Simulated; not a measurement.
# N3Ca3B, PBE: a self-consistent calculation at fixed positions

Program: an electronic-structure code (development build), plane waves with its own PAW datasets. The cell matches entry 1511018 of the Crystallography Open Database, at 1.003 times its volume per atom.

## Input

Lengths are in Å, energies in eV and positions fractional. Keys for the starting density, mixing and convergence are left out.

```yaml
crystal:
  lattice:
    - [3.552857, 0.0, 0.0]
    - [0.0, 3.552857, 0.0]
    - [0.0, 0.0, 8.2216]
  atoms:
    - { symbol: "N", position: [0.0, 0.0, 0.3354] }
    - { symbol: "N", position: [0.0, 0.0, 0.6646] }
    - { symbol: Ca, position: [0.5, 0.5, 0.2778] }
    - { symbol: Ca, position: [0.5, 0.5, 0.7222] }
    - { symbol: "N", position: [0.5, 0.5, 0.0] }
    - { symbol: Ca, position: [0.0, 0.0, 0.0] }
    - { symbol: B, position: [0.0, 0.0, 0.5] }
kpoints:
  mp_grid: { grid: [5, 5, 3], shift: [0.0, 0.0, 0.0] }
magnetization:
  spin_polarized: false
scf:
  occupations: { method: fermi_dirac }
  lower_state_search: "off"
hamiltonian:
  pseudopotentials: { kind: paw }
  xc: pbe
basis:
  ecutwfc: 420
```

## Result

- Free energy: -6766.0033 eV per cell, -966.5719 eV per atom (its zero depends on the PAW datasets)
- Energy extrapolated to zero smearing: -6766.0015 eV per cell
- Valence electrons: 48
- k-points at the start of the run: 12
- Spin: not polarised

Electrons near each atom are the smooth valence density's integral over a sphere (radii in Å: N 1.02, Ca 1.40, B 1.15). The spheres may overlap, only waves up to 11 Å⁻¹ are summed, and the values aren't ionic charges.

| Atom | Electrons |
|---|---|
| N 1 | 5.08 |
| N 2 | 5.08 |
| Ca 3 | 8.63 |
| Ca 4 | 8.63 |
| N 5 | 4.76 |
| Ca 6 | 8.59 |
| B 7 | 4.35 |

Long-wave Fourier components of the smooth valence density, as its integral over the cell times exp(-iG·r), in electrons:

| h k l | d, Å | Re | Im |
|---|---|---|---|
| 0 0 1 | 8.222 | 3.31 | 0.00 |
| 0 0 2 | 4.111 | -3.99 | 0.00 |
| 0 1 0 | 3.553 | -0.94 | 0.00 |
| 1 0 0 | 3.553 | -0.94 | 0.00 |
| 0 1 1 | 3.261 | -1.04 | 0.00 |
| 0 1 -1 | 3.261 | -1.04 | 0.00 |
| 1 0 1 | 3.261 | -1.04 | 0.00 |
| 1 0 -1 | 3.261 | -1.04 | 0.00 |
| 0 0 3 | 2.740 | 19.5 | 0.00 |
| 0 1 2 | 2.688 | 9.68 | 0.00 |
| 0 1 -2 | 2.688 | 9.68 | 0.00 |
| 1 0 2 | 2.688 | 9.68 | 0.00 |
| 1 0 -2 | 2.688 | 9.68 | 0.00 |
| 1 1 0 | 2.512 | 24.1 | 0.00 |

This state isn't known to be the ground state.
